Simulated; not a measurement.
# Zr2Fe2Cl12, PBE: a self-consistent calculation at fixed positions

Program: an electronic-structure code (development build), plane waves with its own PAW datasets. The cell is strained, with displaced atoms. It was generated, and needn't be a real material.

## Input

Lengths are in Å, energies in eV and positions fractional. Keys for the starting density, mixing and convergence are left out.

```yaml
crystal:
  lattice:
    - [3.086655, 5.444165, -0.020665]
    - [-3.012598, 5.401409, -0.043584]
    - [0.042993, -0.069584, 11.572697]
  atoms:
    - { symbol: Zr, position: [0.652429, 0.70385, 0.745275] }
    - { symbol: Zr, position: [0.313912, 0.365852, 0.248534] }
    - { symbol: Fe, position: [0.028161, 0.017671, 0.762938] }
    - { symbol: Fe, position: [0.990052, 0.005076, 0.246267] }
    - { symbol: Cl, position: [0.295473, 0.992068, 0.616117] }
    - { symbol: Cl, position: [0.663967, 0.348705, 0.63032] }
    - { symbol: Cl, position: [0.983715, 0.6576, 0.636035] }
    - { symbol: Cl, position: [0.671484, 0.028888, 0.858906] }
    - { symbol: Cl, position: [0.00714, 0.3209, 0.852281] }
    - { symbol: Cl, position: [0.331472, 0.703869, 0.884546] }
    - { symbol: Cl, position: [0.672551, 0.005384, 0.363769] }
    - { symbol: Cl, position: [0.325831, 0.661758, 0.36756] }
    - { symbol: Cl, position: [0.045971, 0.280119, 0.371232] }
    - { symbol: Cl, position: [0.314822, 0.04099, 0.14198] }
    - { symbol: Cl, position: [0.958832, 0.669964, 0.124434] }
    - { symbol: Cl, position: [0.660781, 0.312501, 0.127948] }
kpoints:
  mp_grid: { grid: [4, 4, 2], shift: [0.5, 0.0, 0.0] }
magnetization:
  spin_polarized: false
scf:
  occupations: { method: fermi_dirac }
  lower_state_search: "off"
hamiltonian:
  pseudopotentials: { kind: paw }
  xc: pbe
basis:
  ecutwfc: 420
```

## Result

- Free energy: -30301.2474 eV per cell, -1893.8280 eV per atom (its zero depends on the PAW datasets)
- Energy extrapolated to zero smearing: -30301.1823 eV per cell
- Valence electrons: 140
- k-points at the start of the run: 16
- Spin: not polarised

Electrons near each atom are the smooth valence density's integral over a sphere (radii in Å: Zr 1.40, Fe 1.40, Cl 1.28). The spheres may overlap, only waves up to 11 Å⁻¹ are summed, and the values aren't ionic charges.

| Atom | Electrons |
|---|---|
| Zr 1 | 10.01 |
| Zr 2 | 10.16 |
| Fe 3 | 15.70 |
| Fe 4 | 15.38 |
| Cl 5 | 6.24 |
| Cl 6 | 6.20 |
| Cl 7 | 6.26 |
| Cl 8 | 6.24 |
| Cl 9 | 6.36 |
| Cl 10 | 6.22 |
| Cl 11 | 6.22 |
| Cl 12 | 6.29 |
| Cl 13 | 6.25 |
| Cl 14 | 6.30 |
| Cl 15 | 6.20 |
| Cl 16 | 6.25 |

Long-wave Fourier components of the smooth valence density, as its integral over the cell times exp(-iG·r), in electrons:

| h k l | d, Å | Re | Im |
|---|---|---|---|
| 0 0 1 | 11.572 | 0.77 | -0.28 |
| 0 0 2 | 5.786 | -52.9 | 0.64 |
| 1 1 0 | 5.422 | 18.7 | -3.81 |
| 1 0 0 | 5.348 | 20.9 | -3.26 |
| 0 1 0 | 5.284 | 22.3 | -3.09 |
| 1 1 -1 | 4.933 | -19.9 | 1.98 |
| 1 1 1 | 4.887 | 21.8 | 0.96 |
| 1 0 1 | 4.856 | -12.1 | 1.12 |
| 1 0 -1 | 4.853 | 13.8 | 1.46 |
| 0 1 -1 | 4.830 | 16.0 | -1.92 |
| 0 1 1 | 4.785 | -13.1 | 0.89 |
| 1 1 -2 | 3.980 | -15.2 | -2.24 |
| 1 1 2 | 3.933 | -15.4 | 5.90 |
| 1 0 2 | 3.929 | -15.8 | 1.67 |

This state isn't known to be the ground state.
